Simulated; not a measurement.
# La, r2SCAN50: a self-consistent calculation at fixed positions

Program: an electronic-structure code (development build), plane waves with its own PAW datasets. The system is an isolated atom, molecule or cluster in a periodic box.

## Input

Lengths are in Å, energies in eV and positions fractional. Keys for the starting density, mixing and convergence are left out.

```yaml
crystal:
  lattice:
    - [11.004395, 0.0, 0.0]
    - [0.0, 11.066749, 0.0]
    - [0.0, 0.0, 11.20276]
  atoms:
    - { symbol: La, position: [0.5, 0.5, 0.5], spin: 1.0 }
kpoints:
  mp_grid: { grid: [1, 1, 1], shift: [0, 0, 0] }
magnetization:
  spin_polarized: true
scf:
  occupations: { method: fermi_dirac }
hamiltonian:
  pseudopotentials: { kind: paw }
  xc: r2scan50
basis:
  ecutwfc: 500
```

## Result

- Free energy: -6261.0745 eV per cell, -6261.0745 eV per atom (its zero depends on the PAW datasets)
- Energy extrapolated to zero smearing: -6261.0745 eV per cell
- Valence electrons: 11
- k-points at the start of the run: 1
- Spin: collinear
- Total spin moment of the cell: about 1.0 μB

Electrons near each atom are the smooth valence density's integral over a sphere (radii in Å: La 1.40). The spheres may overlap, only waves up to 11 Å⁻¹ are summed, and the values aren't ionic charges. The spin moments are the program's own, from other spheres that don't overlap.

| Atom | Electrons | Spin moment, μB |
|---|---|---|
| La 1 | 8.09 | 1.00 |

Long-wave Fourier components of the smooth valence density, as its integral over the cell times exp(-iG·r), in electrons:

| h k l | d, Å | Re | Im |
|---|---|---|---|
| 0 0 1 | 11.203 | -9.93 | 0.00 |
| 0 1 0 | 11.067 | -9.92 | 0.00 |
| 1 0 0 | 11.004 | -9.91 | 0.00 |
| 0 1 1 | 7.873 | 9.03 | 0.00 |
| 0 1 -1 | 7.873 | 9.03 | 0.00 |
| 1 0 1 | 7.851 | 9.02 | 0.00 |
| 1 0 -1 | 7.851 | 9.02 | 0.00 |
| 1 1 0 | 7.803 | 9.00 | 0.00 |
| 1 -1 0 | 7.803 | 9.00 | 0.00 |
| 1 1 1 | 6.403 | -8.24 | 0.00 |
| 1 1 -1 | 6.403 | -8.24 | 0.00 |
| 1 -1 1 | 6.403 | -8.24 | 0.00 |
| 1 -1 -1 | 6.403 | -8.24 | 0.00 |
| 0 0 2 | 5.601 | 7.70 | 0.00 |

This state isn't known to be the ground state.
